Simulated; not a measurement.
# Be2F8Sr2, r2SCAN: a self-consistent calculation at fixed positions

Program: an electronic-structure code (development build), plane waves with its own PAW datasets. The cell is a known structure type with other elements put in, then strained and with its atoms displaced. It was generated, and needn't be a real material.

## Input

Lengths are in Å, energies in eV and positions fractional. Keys for the starting density, mixing and convergence are left out.

```yaml
crystal:
  lattice:
    - [0.01134, 5.563893, 0.062963]
    - [5.616359, 0.01134, -0.012491]
    - [2.825871, 2.727018, -5.325303]
  atoms:
    - { symbol: Be, position: [0.038782, 0.000561, 0.011467] }
    - { symbol: Be, position: [0.485222, 0.537962, 0.940012] }
    - { symbol: F, position: [0.406352, 0.460467, 0.786979] }
    - { symbol: F, position: [0.542986, 0.218384, 0.237395] }
    - { symbol: F, position: [0.825368, 0.814856, 0.727531] }
    - { symbol: F, position: [0.195598, 0.53306, 0.258945] }
    - { symbol: F, position: [0.938432, 0.265846, 0.743939] }
    - { symbol: F, position: [0.994628, 0.026362, 0.233829] }
    - { symbol: F, position: [0.261792, 0.950545, 0.765484] }
    - { symbol: F, position: [0.64027, 0.6873, 0.280744] }
    - { symbol: Sr, position: [0.762113, 0.224598, 0.49067] }
    - { symbol: Sr, position: [0.26884, 0.717691, 0.52364] }
kpoints:
  mp_grid: { grid: [4, 4, 4], shift: [0.5, 0.0, 0.0] }
magnetization:
  spin_polarized: false
scf:
  occupations: { method: fermi_dirac, width: 0.0185 }
  lower_state_search: "off"
hamiltonian:
  pseudopotentials: { kind: paw }
  xc: r2scan
basis:
  ecutwfc: 500
```

## Result

- Free energy: -13791.9431 eV per cell, -1149.3286 eV per atom (its zero depends on the PAW datasets)
- Energy extrapolated to zero smearing: -13791.9431 eV per cell
- Valence electrons: 80
- k-points at the start of the run: 32
- Spin: not polarised

Electrons near each atom are the smooth valence density's integral over a sphere (radii in Å: Be 1.31, F 0.96, Sr 1.40). The spheres may overlap, only waves up to 11 Å⁻¹ are summed, and the values aren't ionic charges.

| Atom | Electrons |
|---|---|
| Be 1 | 3.15 |
| Be 2 | 2.77 |
| F 3 | 6.85 |
| F 4 | 6.71 |
| F 5 | 6.74 |
| F 6 | 6.71 |
| F 7 | 6.73 |
| F 8 | 6.82 |
| F 9 | 6.75 |
| F 10 | 6.76 |
| Sr 11 | 8.10 |
| Sr 12 | 8.25 |

Long-wave Fourier components of the smooth valence density, as its integral over the cell times exp(-iG·r), in electrons:

| h k l | d, Å | Re | Im |
|---|---|---|---|
| 0 0 1 | 5.349 | -12.2 | 0.69 |
| 0 1 1 | 4.982 | -0.75 | 0.17 |
| 1 0 0 | 4.982 | 1.07 | -1.18 |
| 0 1 0 | 4.963 | 0.36 | -0.07 |
| 1 0 1 | 4.890 | 3.20 | 1.41 |
| 1 1 1 | 3.961 | 0.93 | 1.12 |
| 1 -1 0 | 3.944 | 2.26 | 7.59 |
| 1 -1 -1 | 3.204 | 9.11 | -4.14 |
| 1 1 0 | 3.203 | 16.6 | 3.89 |
| 1 1 2 | 3.164 | 6.86 | -2.36 |
| 1 -1 1 | 3.146 | 10.9 | -3.41 |
| 1 0 -1 | 3.034 | -3.86 | -6.65 |
| 0 1 2 | 3.017 | -1.06 | -4.28 |
| 0 1 -1 | 3.005 | 1.67 | -4.46 |

This state isn't known to be the ground state.
